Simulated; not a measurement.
# TmRu2Ge2, a composed functional: a self-consistent calculation at fixed positions

Program: an electronic-structure code (development build), plane waves with its own PAW datasets. The cell is strained, with displaced atoms. It was generated, and needn't be a real material.

## Input

Lengths are in Å, energies in eV and positions fractional. Keys for the starting density, mixing and convergence are left out.

```yaml
crystal:
  lattice:
    - [-0.010862, 4.323179, -0.0139]
    - [4.11218, -0.010862, -0.035445]
    - [2.091979, 2.172362, -4.841234]
  atoms:
    - { symbol: Tm, position: [0.981556, 0.974161, 0.009759] }
    - { symbol: Ru, position: [0.797706, 0.280765, 0.445225] }
    - { symbol: Ru, position: [0.258525, 0.765436, 0.459942] }
    - { symbol: Ge, position: [0.400739, 0.365016, 0.238682] }
    - { symbol: Ge, position: [0.607835, 0.622985, 0.758974] }
kpoints:
  mp_grid: { grid: [5, 5, 4], shift: [0.5, 0.0, 0.5] }
magnetization:
  spin_polarized: false
scf:
  occupations: { method: gaussian, width: 0.0161 }
  lower_state_search: "off"
hamiltonian:
  pseudopotentials: { kind: paw }
  xc: { exchange: { rpw86: 0.73, b88: 0.27 }, correlation: pbe }
basis:
  ecutwfc: 420
```

## Result

- Free energy: -33441.3777 eV per cell, -6688.2755 eV per atom (its zero depends on the PAW datasets)
- Energy extrapolated to zero smearing: -33441.3761 eV per cell
- Valence electrons: 83
- k-points at the start of the run: 50
- Spin: not polarised

Electrons near each atom are the smooth valence density's integral over a sphere (radii in Å: Tm 1.40, Ru 1.40, Ge 1.40). The spheres may overlap, only waves up to 11 Å⁻¹ are summed, and the values aren't ionic charges.

| Atom | Electrons |
|---|---|
| Tm 1 | 20.96 |
| Ru 2 | 15.37 |
| Ru 3 | 15.41 |
| Ge 4 | 13.91 |
| Ge 5 | 13.31 |

Long-wave Fourier components of the smooth valence density, as its integral over the cell times exp(-iG·r), in electrons:

| h k l | d, Å | Re | Im |
|---|---|---|---|
| 0 0 1 | 4.816 | -4.14 | -8.88 |
| 1 0 1 | 3.954 | 1.70 | 1.05 |
| 1 0 0 | 3.934 | 3.16 | 2.06 |
| 0 1 1 | 3.805 | 1.00 | 1.04 |
| 0 1 0 | 3.758 | 1.40 | 2.47 |
| 1 -1 0 | 2.987 | 15.5 | -1.37 |
| 1 1 1 | 2.972 | 15.5 | 4.20 |
| 1 0 2 | 2.586 | 27.4 | -0.02 |
| 1 0 -1 | 2.569 | 21.3 | 3.44 |
| 0 1 2 | 2.552 | 25.2 | 1.43 |
| 1 1 2 | 2.548 | 30.0 | 6.61 |
| 1 -1 -1 | 2.547 | 33.4 | -5.30 |
| 1 -1 1 | 2.530 | 28.0 | 2.84 |
| 1 1 0 | 2.510 | 30.3 | -1.12 |

This state isn't known to be the ground state.
